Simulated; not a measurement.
# CH3, r2SCAN: a self-consistent calculation at fixed positions

Program: an electronic-structure code (development build), plane waves with its own PAW datasets. The system is an isolated atom, molecule or cluster in a periodic box.

## Input

Lengths are in Å, energies in eV and positions fractional. Keys for the starting density, mixing and convergence are left out.

```yaml
crystal:
  lattice:
    - [10.458696, 0.0, 0.0]
    - [0.0, 11.253067, 0.0]
    - [0.0, 0.0, 11.322026]
  atoms:
    - { symbol: C, position: [0.522021238, 0.51747223, 0.489747713], spin: -0.3 }
    - { symbol: H, position: [0.496115842, 0.568184396, 0.570744811] }
    - { symbol: H, position: [0.447612622, 0.511140248, 0.429255189] }
    - { symbol: H, position: [0.552387378, 0.431815604, 0.512974239] }
kpoints:
  mp_grid: { grid: [1, 1, 1], shift: [0.0, 0.0, 0.0] }
magnetization:
  spin_polarized: true
scf:
  occupations: { method: fermi_dirac }
  lower_state_search: "off"
hamiltonian:
  pseudopotentials: { kind: paw }
  xc: r2scan
basis:
  ecutwfc: 500
```

## Result

- Free energy: -298.0639 eV per cell, -74.5160 eV per atom (its zero depends on the PAW datasets)
- Valence electrons: 7
- Spin: collinear
- Total spin moment of the cell: about -1.0 μB

Electrons near each atom are the smooth valence density's integral over a sphere (radii in Å: C 1.06, H 0.66). The spheres may overlap, only waves up to 11 Å⁻¹ are summed, and the values aren't ionic charges. The spin moments are the program's own, from other spheres that don't overlap.

| Atom | Electrons | Spin moment, μB |
|---|---|---|
| C 1 | 4.26 | -0.16 |
| H 2 | 0.84 | 0.00 |
| H 3 | 0.94 | 0.00 |
| H 4 | 0.93 | 0.00 |

Long-wave Fourier components of the smooth valence density, as its integral over the cell times exp(-iG·r), in electrons:

| h k l | d, Å | Re | Im |
|---|---|---|---|
| 0 0 1 | 11.322 | -6.56 | -0.19 |
| 0 1 0 | 11.253 | -6.55 | 0.52 |
| 1 0 0 | 10.459 | -6.56 | 0.55 |
| 0 1 1 | 7.981 | 6.08 | -0.24 |
| 0 1 -1 | 7.981 | 6.21 | -0.68 |
| 1 0 1 | 7.683 | 6.07 | -0.38 |
| 1 0 -1 | 7.683 | 6.25 | -0.71 |
| 1 1 0 | 7.661 | 6.23 | -1.00 |
| 1 -1 0 | 7.661 | 6.07 | 0.00 |
| 1 1 1 | 6.345 | -5.69 | 0.76 |
| 1 1 -1 | 6.345 | -6.00 | 1.13 |
| 1 -1 1 | 6.345 | -5.68 | -0.14 |
| 1 -1 -1 | 6.345 | -5.72 | 0.25 |
| 0 0 2 | 5.661 | 5.42 | 0.33 |

This state isn't known to be the ground state.
